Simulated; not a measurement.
# N8Zn4Ge4Co, PBE: a self-consistent calculation at fixed positions

Program: an electronic-structure code (development build), plane waves with its own PAW datasets. The cell is a crystal's, with a point defect. It was generated, and needn't be a real material.

## Input

Lengths are in Å, energies in eV and positions fractional. Keys for the starting density, mixing and convergence are left out.

```yaml
crystal:
  lattice:
    - [5.464801, -0.043229, -0.001233]
    - [-0.051052, 6.44716, -0.031021]
    - [-0.001174, -0.025015, 5.142843]
  atoms:
    - { symbol: "N", position: [0.077788, 0.128516, 0.36562] }
    - { symbol: "N", position: [0.928183, 0.900314, 0.831406] }
    - { symbol: "N", position: [0.447086, 0.619868, 0.87145] }
    - { symbol: "N", position: [0.614904, 0.398955, 0.378345] }
    - { symbol: Zn, position: [0.120879, 0.613524, 0.989366] }
    - { symbol: Zn, position: [0.909831, 0.385088, 0.525707] }
    - { symbol: Zn, position: [0.390393, 0.12288, 0.508947] }
    - { symbol: Zn, position: [0.585461, 0.867399, 0.013706] }
    - { symbol: Ge, position: [0.045645, 0.117901, 0.986422] }
    - { symbol: Ge, position: [0.926147, 0.888922, 0.510752] }
    - { symbol: Ge, position: [0.394238, 0.625609, 0.49625] }
    - { symbol: Ge, position: [0.568601, 0.381534, 0.954345] }
    - { symbol: "N", position: [0.107659, 0.635457, 0.364734] }
    - { symbol: "N", position: [0.894652, 0.347751, 0.858821] }
    - { symbol: "N", position: [0.38733, 0.143766, 0.877806] }
    - { symbol: "N", position: [0.612217, 0.834049, 0.374] }
    - { symbol: Co, position: [0.262715, 0.897526, 0.189902] }
kpoints:
  mp_grid: { grid: [4, 3, 4], shift: [0.5, 0.5, 0.0] }
magnetization:
  spin_polarized: false
scf:
  occupations: { method: fermi_dirac }
  lower_state_search: "off"
hamiltonian:
  pseudopotentials: { kind: paw }
  xc: pbe
basis:
  ecutwfc: 420
```

## Result

- Free energy: -38644.8953 eV per cell, -2273.2291 eV per atom (its zero depends on the PAW datasets)
- Energy extrapolated to zero smearing: -38644.8144 eV per cell
- Valence electrons: 161
- k-points at the start of the run: 24
- Spin: not polarised

Electrons near each atom are the smooth valence density's integral over a sphere (radii in Å: N 1.02, Zn 1.40, Ge 1.40, Co 1.39). The spheres may overlap, only waves up to 11 Å⁻¹ are summed, and the values aren't ionic charges.

| Atom | Electrons |
|---|---|
| N 1 | 5.08 |
| N 2 | 5.34 |
| N 3 | 5.22 |
| N 4 | 4.91 |
| Zn 5 | 12.04 |
| Zn 6 | 12.67 |
| Zn 7 | 12.13 |
| Zn 8 | 12.53 |
| Ge 9 | 14.60 |
| Ge 10 | 14.50 |
| Ge 11 | 14.32 |
| Ge 12 | 14.15 |
| N 13 | 5.15 |
| N 14 | 5.21 |
| N 15 | 5.02 |
| N 16 | 5.06 |
| Co 17 | 17.98 |

Long-wave Fourier components of the smooth valence density, as its integral over the cell times exp(-iG·r), in electrons:

| h k l | d, Å | Re | Im |
|---|---|---|---|
| 0 1 0 | 6.446 | 11.5 | 9.71 |
| 1 0 0 | 5.464 | 0.56 | -17.3 |
| 0 0 1 | 5.143 | 4.18 | -6.61 |
| 1 -1 0 | 4.201 | -1.81 | -5.45 |
| 1 1 0 | 4.136 | 19.8 | -14.2 |
| 0 1 -1 | 4.039 | -9.60 | 9.99 |
| 0 1 1 | 4.001 | 17.7 | -13.7 |
| 1 0 -1 | 3.746 | 10.8 | -6.12 |
| 1 0 1 | 3.744 | -17.8 | -1.93 |
| 1 -1 1 | 3.263 | -7.88 | 9.89 |
| 1 -1 -1 | 3.244 | 2.78 | -9.38 |
| 1 1 -1 | 3.233 | 16.0 | -1.36 |
| 0 2 0 | 3.223 | 6.77 | 11.7 |
| 1 1 1 | 3.213 | -6.12 | -6.80 |

This state isn't known to be the ground state.
